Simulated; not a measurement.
# Br8Li2, a composed functional: a self-consistent calculation at fixed positions

Program: an electronic-structure code (development build), plane waves with its own PAW datasets. The cell is a known structure type with other elements put in, at an estimated volume. It was generated, and needn't be a real material.

## Input

Lengths are in Å, energies in eV and positions fractional. Keys for the starting density, mixing and convergence are left out.

```yaml
crystal:
  lattice:
    - [-4.336188, 4.336188, 3.910137]
    - [4.336188, -4.336188, 3.910137]
    - [4.336188, 4.336188, -3.910137]
  atoms:
    - { symbol: Br, position: [0.361, 0.804, 0.557] }
    - { symbol: Br, position: [0.804, 0.747, 0.443] }
    - { symbol: Br, position: [0.747, 0.804, 0.943] }
    - { symbol: Br, position: [0.804, 0.361, 0.057] }
    - { symbol: Br, position: [0.639, 0.196, 0.443] }
    - { symbol: Br, position: [0.196, 0.639, 0.943] }
    - { symbol: Br, position: [0.253, 0.196, 0.057] }
    - { symbol: Br, position: [0.196, 0.253, 0.557] }
    - { symbol: Li, position: [0.125, 0.875, 0.25] }
    - { symbol: Li, position: [0.875, 0.125, 0.75] }
kpoints:
  mp_grid: { grid: [2, 2, 2], shift: [0, 0, 0] }
magnetization:
  spin_polarized: false
scf:
  occupations: { method: fermi_dirac }
hamiltonian:
  pseudopotentials: { kind: paw }
  xc:
    exchange: hjs_pbesol
    correlation: pbesol
    exx: { coeff: 0.252, omega: 0.299 }
basis:
  ecutwfc: 420
```

## Result

The hybrid ran on the mesh above. Its free energy and density were then corrected to a 3×3×3 mesh, by adding the change that a PBEsol run showed between the two meshes.

- Free energy: -22418.7061 eV per cell, -2241.8706 eV per atom (its zero depends on the PAW datasets)
- Valence electrons: 62
- k-points at the start of the run: 4
- Spin: not polarised

Electrons near each atom are the smooth valence density's integral over a sphere (radii in Å: Br 1.40, Li 1.40). The spheres may overlap, only waves up to 11 Å⁻¹ are summed, and the values aren't ionic charges.

| Atom | Electrons |
|---|---|
| Br 1 | 5.81 |
| Br 2 | 5.81 |
| Br 3 | 5.81 |
| Br 4 | 5.81 |
| Br 5 | 5.81 |
| Br 6 | 5.81 |
| Br 7 | 5.81 |
| Br 8 | 5.81 |
| Li 9 | 2.50 |
| Li 10 | 2.50 |

Long-wave Fourier components of the smooth valence density, as its integral over the cell times exp(-iG·r), in electrons:

| h k l | d, Å | Re | Im |
|---|---|---|---|
| 0 1 0 | 5.808 | 3.47 | 0.00 |
| 0 1 -1 | 5.808 | -3.47 | 0.00 |
| 1 0 0 | 5.808 | 3.47 | 0.00 |
| 1 0 -1 | 5.808 | 3.47 | 0.00 |
| 1 -1 1 | 4.336 | -8.46 | 0.00 |
| 1 -1 -1 | 4.336 | 8.46 | 0.00 |
| 0 1 1 | 3.475 | -5.38 | 0.00 |
| 0 1 -2 | 3.475 | 5.38 | 0.00 |
| 1 0 1 | 3.475 | 5.38 | 0.00 |
| 1 0 -2 | 3.475 | 5.38 | 0.00 |
| 1 -2 0 | 3.475 | 5.38 | 0.00 |
| 1 -2 1 | 3.475 | 5.38 | 0.00 |
| 2 -1 0 | 3.475 | 5.38 | 0.00 |
| 2 -1 -1 | 3.475 | -5.38 | 0.00 |

This state isn't known to be the ground state.
